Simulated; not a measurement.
# Nd2Se2S2Cu2Na2Br2, PBE: a self-consistent calculation at fixed positions

Program: an electronic-structure code (development build), plane waves with its own PAW datasets. The cell is a stack of two films. It was generated, and needn't be a real material.

## Input

Lengths are in Å, energies in eV and positions fractional. Keys for the starting density, mixing and convergence are left out.

```yaml
crystal:
  lattice:
    - [4.113436, -0.009469, 0.011522]
    - [0.016, -7.002813, -0.215407]
    - [0.025156, 0.278309, 8.933195]
  atoms:
    - { symbol: Nd, position: [0.027301, 0.275753, 0.342854] }
    - { symbol: Nd, position: [0.530688, 0.79506, 0.118381] }
    - { symbol: Se, position: [0.037137, 0.060203, 0.112499] }
    - { symbol: Se, position: [0.524319, 0.052867, 0.328841] }
    - { symbol: S, position: [0.029081, 0.683921, 0.356715] }
    - { symbol: S, position: [0.498506, 0.403103, 0.107383] }
    - { symbol: Cu, position: [0.911786, 0.855651, 0.608104] }
    - { symbol: Cu, position: [0.42336, 0.884645, 0.837842] }
    - { symbol: Na, position: [0.904625, 0.23051, 0.824264] }
    - { symbol: Na, position: [0.410485, 0.543763, 0.615187] }
    - { symbol: Br, position: [0.963639, 0.65732, 0.842729] }
    - { symbol: Br, position: [0.403366, 0.12825, 0.612049] }
kpoints:
  mp_grid: { grid: [5, 3, 2], shift: [0.5, 0.0, 0.0] }
magnetization:
  spin_polarized: false
scf:
  occupations: { method: fermi_dirac }
  lower_state_search: "off"
hamiltonian:
  pseudopotentials: { kind: paw }
  xc: pbe
basis:
  ecutwfc: 420
```

## Result

- Free energy: -49196.6848 eV per cell, -4099.7237 eV per atom (its zero depends on the PAW datasets)
- Energy extrapolated to zero smearing: -49196.1495 eV per cell
- Valence electrons: 142
- k-points at the start of the run: 16
- Spin: not polarised

Electrons near each atom are the smooth valence density's integral over a sphere (radii in Å: Nd 1.40, Se 1.40, S 1.32, Cu 1.40, Na 1.40, Br 1.40). The spheres may overlap, only waves up to 11 Å⁻¹ are summed, and the values aren't ionic charges.

| Atom | Electrons |
|---|---|
| Nd 1 | 11.87 |
| Nd 2 | 11.76 |
| Se 3 | 15.31 |
| Se 4 | 15.50 |
| S 5 | 5.24 |
| S 6 | 5.24 |
| Cu 7 | 18.25 |
| Cu 8 | 18.43 |
| Na 9 | 8.29 |
| Na 10 | 8.29 |
| Br 11 | 6.17 |
| Br 12 | 6.19 |

Long-wave Fourier components of the smooth valence density, as its integral over the cell times exp(-iG·r), in electrons:

| h k l | d, Å | Re | Im |
|---|---|---|---|
| 0 0 1 | 8.920 | -0.86 | -0.52 |
| 0 1 0 | 6.993 | 41.1 | 11.9 |
| 0 1 -1 | 5.676 | 26.9 | 5.72 |
| 0 1 1 | 5.345 | -16.4 | -1.07 |
| 0 0 2 | 4.460 | -16.9 | -5.76 |
| 1 0 0 | 4.113 | -0.40 | -1.86 |
| 0 1 -2 | 3.870 | -21.6 | 4.73 |
| 1 0 1 | 3.744 | -6.95 | -4.13 |
| 1 0 -1 | 3.727 | -6.56 | -4.13 |
| 0 1 2 | 3.659 | 6.19 | 5.31 |
| 1 1 0 | 3.553 | -3.77 | -9.59 |
| 1 -1 0 | 3.538 | -0.50 | 13.5 |
| 0 2 0 | 3.496 | -1.15 | 9.77 |
| 1 1 -1 | 3.331 | 10.5 | -38.2 |

This state isn't known to be the ground state.
